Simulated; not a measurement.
# RuTi, PBE: a self-consistent calculation at fixed positions

Program: an electronic-structure code (development build), plane waves with its own PAW datasets. The cell is a known structure type with other elements put in, at an estimated volume. It was generated, and needn't be a real material.

## Input

Lengths are in Å, energies in eV and positions fractional. Keys for the starting density, mixing and convergence are left out.

```yaml
crystal:
  lattice:
    - [3.162055, 0.0, 0.0]
    - [0.0, 3.162055, 0.0]
    - [0.0, 0.0, 3.162055]
  atoms:
    - { symbol: Ru, position: [0.0, 0.0, 0.0] }
    - { symbol: Ti, position: [0.5, 0.5, 0.5] }
kpoints:
  mp_grid: { grid: [6, 6, 6], shift: [0.5, 0.5, 0.5] }
magnetization:
  spin_polarized: false
scf:
  occupations: { method: gaussian, width: 0.0304 }
  lower_state_search: "off"
hamiltonian:
  pseudopotentials: { kind: paw }
  xc: pbe
basis:
  ecutwfc: 420
```

## Result

- Free energy: -8379.7267 eV per cell, -4189.8634 eV per atom (its zero depends on the PAW datasets)
- Energy extrapolated to zero smearing: -8379.7254 eV per cell
- Valence electrons: 28
- k-points at the start of the run: 10
- Spin: not polarised

Electrons near each atom are the smooth valence density's integral over a sphere (radii in Å: Ru 1.40, Ti 1.40). The spheres may overlap, only waves up to 11 Å⁻¹ are summed, and the values aren't ionic charges.

| Atom | Electrons |
|---|---|
| Ru 1 | 15.13 |
| Ti 2 | 10.96 |

Long-wave Fourier components of the smooth valence density, as its integral over the cell times exp(-iG·r), in electrons:

| h k l | d, Å | Re | Im |
|---|---|---|---|
| 0 0 1 | 3.162 | 2.55 | 0.00 |
| 0 1 0 | 3.162 | 2.55 | 0.00 |
| 1 0 0 | 3.162 | 2.55 | 0.00 |
| 0 1 1 | 2.236 | 12.3 | 0.00 |
| 0 1 -1 | 2.236 | 12.3 | 0.00 |
| 1 0 1 | 2.236 | 12.3 | 0.00 |
| 1 0 -1 | 2.236 | 12.3 | 0.00 |
| 1 1 0 | 2.236 | 12.3 | 0.00 |
| 1 -1 0 | 2.236 | 12.3 | 0.00 |
| 1 1 1 | 1.826 | 0.62 | 0.00 |
| 1 1 -1 | 1.826 | 0.62 | 0.00 |
| 1 -1 1 | 1.826 | 0.62 | 0.00 |
| 1 -1 -1 | 1.826 | 0.62 | 0.00 |
| 0 0 2 | 1.581 | 6.82 | 0.00 |

This state isn't known to be the ground state.
